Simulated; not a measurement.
# PbTiO3, a composed functional: a self-consistent calculation at fixed positions

Program: an electronic-structure code (development build), plane waves with its own PAW datasets. The cell matches entry 2107532 of the Crystallography Open Database, at 0.988 times its volume per atom.

## Input

Lengths are in Å, energies in eV and positions fractional. Keys for the starting density, mixing and convergence are left out.

```yaml
crystal:
  lattice:
    - [3.95193041, 0.0, 0.0]
    - [0.0, 3.95193041, 0.0]
    - [0.0, 0.0, 3.95193041]
  atoms:
    - { symbol: Pb, position: [0.0, 0.0, 0.0] }
    - { symbol: Ti, position: [0.5, 0.5, 0.5], spin: 1.0 }
    - { symbol: O, position: [0.0, 0.5, 0.5] }
    - { symbol: O, position: [0.5, 0.0, 0.5] }
    - { symbol: O, position: [0.5, 0.5, 0.0] }
kpoints:
  mp_grid: { grid: [3, 3, 3], shift: [0, 0, 0] }
magnetization:
  spin_polarized: true
scf:
  occupations: { method: fermi_dirac }
hamiltonian:
  pseudopotentials: { kind: paw }
  xc:
    exchange: pbe
    correlation: pbe
    exx: [{ coeff: 0.247, omega: 0.664 }, { coeff: 0.111 }]
basis:
  ecutwfc: 420
```

## Result

The hybrid ran on the mesh above. Its free energy and density were then corrected to a 5×5×5 mesh, by adding the change that a PBE run showed between the two meshes.

- Free energy: -16113.3811 eV per cell, -3222.6762 eV per atom (its zero depends on the PAW datasets)
- Valence electrons: 44
- k-points at the start of the run: 4
- Spin: collinear, with every site's spin moment under 0.01 μB

Electrons near each atom are the smooth valence density's integral over a sphere (radii in Å: Pb 1.40, Ti 1.40, O 0.95). The spheres may overlap, only waves up to 11 Å⁻¹ are summed, and the values aren't ionic charges.

| Atom | Electrons |
|---|---|
| Pb 1 | 11.76 |
| Ti 2 | 11.77 |
| O 3 | 5.73 |
| O 4 | 5.73 |
| O 5 | 5.73 |

Long-wave Fourier components of the smooth valence density, as its integral over the cell times exp(-iG·r), in electrons:

| h k l | d, Å | Re | Im |
|---|---|---|---|
| 0 0 1 | 3.952 | -4.32 | 0.00 |
| 0 1 0 | 3.952 | -4.32 | 0.00 |
| 1 0 0 | 3.952 | -4.32 | 0.00 |
| 0 1 1 | 2.794 | 9.28 | 0.00 |
| 0 1 -1 | 2.794 | 9.28 | 0.00 |
| 1 0 1 | 2.794 | 9.28 | 0.00 |
| 1 0 -1 | 2.794 | 9.28 | 0.00 |
| 1 1 0 | 2.794 | 9.28 | 0.00 |
| 1 -1 0 | 2.794 | 9.28 | 0.00 |
| 1 1 1 | 2.282 | 10.6 | 0.00 |
| 1 1 -1 | 2.282 | 10.6 | 0.00 |
| 1 -1 1 | 2.282 | 10.6 | 0.00 |
| 1 -1 -1 | 2.282 | 10.6 | 0.00 |
| 0 0 2 | 1.976 | 17.8 | 0.00 |

This state isn't known to be the ground state.
